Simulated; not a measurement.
# NC2BH2, revPBE0: a self-consistent calculation at fixed positions

Program: an electronic-structure code (development build), plane waves with its own PAW datasets. The system is an isolated atom, molecule or cluster in a periodic box.

## Input

Lengths are in Å, energies in eV and positions fractional. Keys for the starting density, mixing and convergence are left out.

```yaml
crystal:
  lattice:
    - [9.810297, 0.0, 0.0]
    - [0.0, 11.184313, 0.0]
    - [0.0, 0.0, 11.128708]
  atoms:
    - { symbol: "N", position: [0.478375583, 0.437597158, 0.352103274] }
    - { symbol: C, position: [0.389229293, 0.358334643, 0.354772727], spin: 2.0 }
    - { symbol: B, position: [0.528056498, 0.493968296, 0.471035657] }
    - { symbol: C, position: [0.569163059, 0.549392077, 0.578829111] }
    - { symbol: H, position: [0.610770707, 0.491350405, 0.647896726] }
    - { symbol: H, position: [0.567629612, 0.641665357, 0.592065577] }
kpoints:
  mp_grid: { grid: [1, 1, 1], shift: [0, 0, 0] }
magnetization:
  spin_polarized: true
scf:
  occupations: { method: fermi_dirac, width: 0.0129 }
hamiltonian:
  pseudopotentials: { kind: paw }
  xc: revpbe0
basis:
  ecutwfc: 420
```

## Result

- Free energy: -1072.9529 eV per cell, -178.8255 eV per atom (its zero depends on the PAW datasets)
- Valence electrons: 18
- k-points at the start of the run: 1
- Spin: collinear, with every site's spin moment under 0.01 μB

Electrons near each atom are the smooth valence density's integral over a sphere (radii in Å: N 1.02, C 1.06, B 1.15, H 0.66). The spheres may overlap, only waves up to 11 Å⁻¹ are summed, and the values aren't ionic charges.

| Atom | Electrons |
|---|---|
| N 1 | 5.34 |
| C 2 | 4.05 |
| B 3 | 3.27 |
| C 4 | 4.47 |
| H 5 | 0.85 |
| H 6 | 0.91 |

Long-wave Fourier components of the smooth valence density, as its integral over the cell times exp(-iG·r), in electrons:

| h k l | d, Å | Re | Im |
|---|---|---|---|
| 0 1 0 | 11.184 | -14.9 | -3.06 |
| 0 0 1 | 11.129 | -12.7 | -4.29 |
| 1 0 0 | 9.810 | -15.3 | -0.04 |
| 0 1 1 | 7.889 | 6.08 | 4.28 |
| 0 1 -1 | 7.889 | 15.4 | -1.65 |
| 1 1 0 | 7.375 | 10.1 | 1.62 |
| 1 -1 0 | 7.375 | 15.7 | -3.09 |
| 1 0 1 | 7.359 | 7.25 | 3.01 |
| 1 0 -1 | 7.359 | 14.5 | -4.36 |
| 1 1 1 | 6.148 | -0.96 | -1.40 |
| 1 1 -1 | 6.148 | -13.9 | 1.55 |
| 1 -1 1 | 6.148 | -12.3 | -1.92 |
| 1 -1 -1 | 6.148 | -10.0 | 5.96 |
| 0 2 0 | 5.592 | 8.28 | 3.64 |

This state isn't known to be the ground state.
